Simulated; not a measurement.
# CsHgBr3, a composed functional: a self-consistent calculation at fixed positions

Program: an electronic-structure code (development build), plane waves with its own PAW datasets. The cell is strained, with displaced atoms. It was generated, and needn't be a real material.

## Input

Lengths are in Å, energies in eV and positions fractional. Keys for the starting density, mixing and convergence are left out.

```yaml
crystal:
  lattice:
    - [5.772269, -0.001416, -0.028149]
    - [-0.001416, 5.702123, -0.073829]
    - [-0.028149, -0.073829, 5.607568]
  atoms:
    - { symbol: Cs, position: [0.985509, 0.049743, 0.040316] }
    - { symbol: Hg, position: [0.543356, 0.482139, 0.485249] }
    - { symbol: Br, position: [0.985465, 0.418598, 0.484572] }
    - { symbol: Br, position: [0.49351, 0.027834, 0.431666] }
    - { symbol: Br, position: [0.527193, 0.456111, 0.00686] }
kpoints:
  mp_grid: { grid: [2, 2, 2], shift: [0, 0, 0] }
magnetization:
  spin_polarized: false
scf:
  occupations: { method: fermi_dirac, width: 0.0211 }
hamiltonian:
  pseudopotentials: { kind: paw }
  xc:
    exchange: pbe
    correlation: pbe
    exx: [{ coeff: 0.395, omega: 1.118 }, { coeff: 0.132 }]
basis:
  ecutwfc: 420
```

## Result

The hybrid ran on the mesh above. Its free energy and density were then corrected to a 3×3×3 mesh, by adding the change that a PBE run showed between the two meshes.

- Free energy: -27854.4359 eV per cell, -5570.8872 eV per atom (its zero depends on the PAW datasets)
- Valence electrons: 50
- k-points at the start of the run: 8
- Spin: not polarised

Electrons near each atom are the smooth valence density's integral over a sphere (radii in Å: Cs 1.40, Hg 1.40, Br 1.40). The spheres may overlap, only waves up to 11 Å⁻¹ are summed, and the values aren't ionic charges.

| Atom | Electrons |
|---|---|
| Cs 1 | 6.69 |
| Hg 2 | 18.43 |
| Br 3 | 6.11 |
| Br 4 | 6.11 |
| Br 5 | 6.10 |

Long-wave Fourier components of the smooth valence density, as its integral over the cell times exp(-iG·r), in electrons:

| h k l | d, Å | Re | Im |
|---|---|---|---|
| 1 0 0 | 5.772 | -15.8 | 6.47 |
| 0 1 0 | 5.701 | -15.7 | -9.10 |
| 0 0 1 | 5.606 | -15.9 | -6.23 |
| 1 -1 0 | 4.057 | 14.0 | -4.87 |
| 1 1 0 | 4.055 | 15.9 | -4.92 |
| 0 1 -1 | 4.050 | 16.0 | 2.89 |
| 1 0 -1 | 4.042 | 13.8 | -4.87 |
| 1 0 1 | 4.002 | 14.7 | -1.39 |
| 0 1 1 | 3.946 | 13.6 | 0.93 |
| 1 1 -1 | 3.326 | -0.17 | 3.83 |
| 1 -1 1 | 3.305 | -0.38 | 3.80 |
| 1 -1 -1 | 3.269 | 0.22 | 4.63 |
| 1 1 1 | 3.246 | -1.18 | 2.58 |
| 2 0 0 | 2.886 | 20.8 | -5.96 |

This state isn't known to be the ground state.
